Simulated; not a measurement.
# SeS7Mg2Sc4, PBE: a self-consistent calculation at fixed positions

Program: an electronic-structure code (development build), plane waves with its own PAW datasets. The cell is a crystal's, with a point defect. It was generated, and needn't be a real material.

## Input

Lengths are in Å, energies in eV and positions fractional. Keys for the starting density, mixing and convergence are left out.

```yaml
crystal:
  lattice:
    - [0.012797, 5.533613, 5.520286]
    - [5.523089, 0.003567, 5.529515]
    - [5.528634, 5.548387, -0.001977]
  atoms:
    - { symbol: Se, position: [0.41122, 0.376655, 0.37291] }
    - { symbol: S, position: [0.416166, 0.887476, 0.83297] }
    - { symbol: S, position: [0.372682, 0.386673, 0.839338] }
    - { symbol: S, position: [0.88645, 0.447886, 0.865945] }
    - { symbol: S, position: [0.88556, 0.361122, 0.37562] }
    - { symbol: S, position: [0.820113, 0.901381, 0.857068] }
    - { symbol: S, position: [0.426601, 0.869458, 0.356619] }
    - { symbol: S, position: [0.815691, 0.890322, 0.406384] }
    - { symbol: Mg, position: [0.015954, 0.992218, 0.974555] }
    - { symbol: Mg, position: [0.221004, 0.259721, 0.272914] }
    - { symbol: Sc, position: [0.663443, 0.620751, 0.589024] }
    - { symbol: Sc, position: [0.115981, 0.610828, 0.618117] }
    - { symbol: Sc, position: [0.61835, 0.626298, 0.162143] }
    - { symbol: Sc, position: [0.666103, 0.136195, 0.602578] }
kpoints:
  mp_grid: { grid: [3, 3, 3], shift: [0.5, 0.5, 0.5] }
magnetization:
  spin_polarized: false
scf:
  occupations: { method: fermi_dirac, width: 0.0292 }
hamiltonian:
  pseudopotentials: { kind: paw }
  xc: pbe
total_charge: 2
basis:
  ecutwfc: 420
```

## Result

- Free energy: -24205.0500 eV per cell, -1728.9321 eV per atom (its zero depends on the PAW datasets)
- Energy extrapolated to zero smearing: -24205.0277 eV per cell
- Valence electrons: 120
- k-points at the start of the run: 14
- Spin: not polarised

Electrons near each atom are the smooth valence density's integral over a sphere (radii in Å: Se 1.40, S 1.32, Mg 1.40, Sc 1.40). The spheres may overlap, only waves up to 11 Å⁻¹ are summed, and the values aren't ionic charges.

| Atom | Electrons |
|---|---|
| Se 1 | 15.09 |
| S 2 | 5.12 |
| S 3 | 5.14 |
| S 4 | 5.34 |
| S 5 | 5.48 |
| S 6 | 5.31 |
| S 7 | 5.26 |
| S 8 | 5.31 |
| Mg 9 | 8.61 |
| Mg 10 | 9.05 |
| Sc 11 | 9.39 |
| Sc 12 | 9.53 |
| Sc 13 | 9.46 |
| Sc 14 | 9.66 |

Long-wave Fourier components of the smooth valence density, as its integral over the cell times exp(-iG·r), in electrons:

| h k l | d, Å | Re | Im |
|---|---|---|---|
| 0 0 1 | 6.392 | -19.2 | -2.78 |
| 1 1 1 | 6.389 | -3.91 | -12.9 |
| 0 1 0 | 6.383 | -12.9 | -2.32 |
| 1 0 0 | 6.369 | -12.0 | 6.22 |
| 1 0 1 | 5.539 | 3.23 | 8.67 |
| 1 1 0 | 5.526 | -3.86 | 8.03 |
| 0 1 1 | 5.519 | 1.96 | 13.6 |
| 1 1 2 | 3.916 | 7.54 | 2.74 |
| 0 1 -1 | 3.916 | 24.8 | -0.86 |
| 2 1 1 | 3.908 | 6.88 | -0.06 |
| 1 2 1 | 3.908 | 8.15 | 9.00 |
| 1 -1 0 | 3.903 | 23.2 | 3.15 |
| 1 0 -1 | 3.902 | 22.9 | -11.5 |
| 1 0 2 | 3.343 | 23.0 | 9.36 |

This state isn't known to be the ground state.
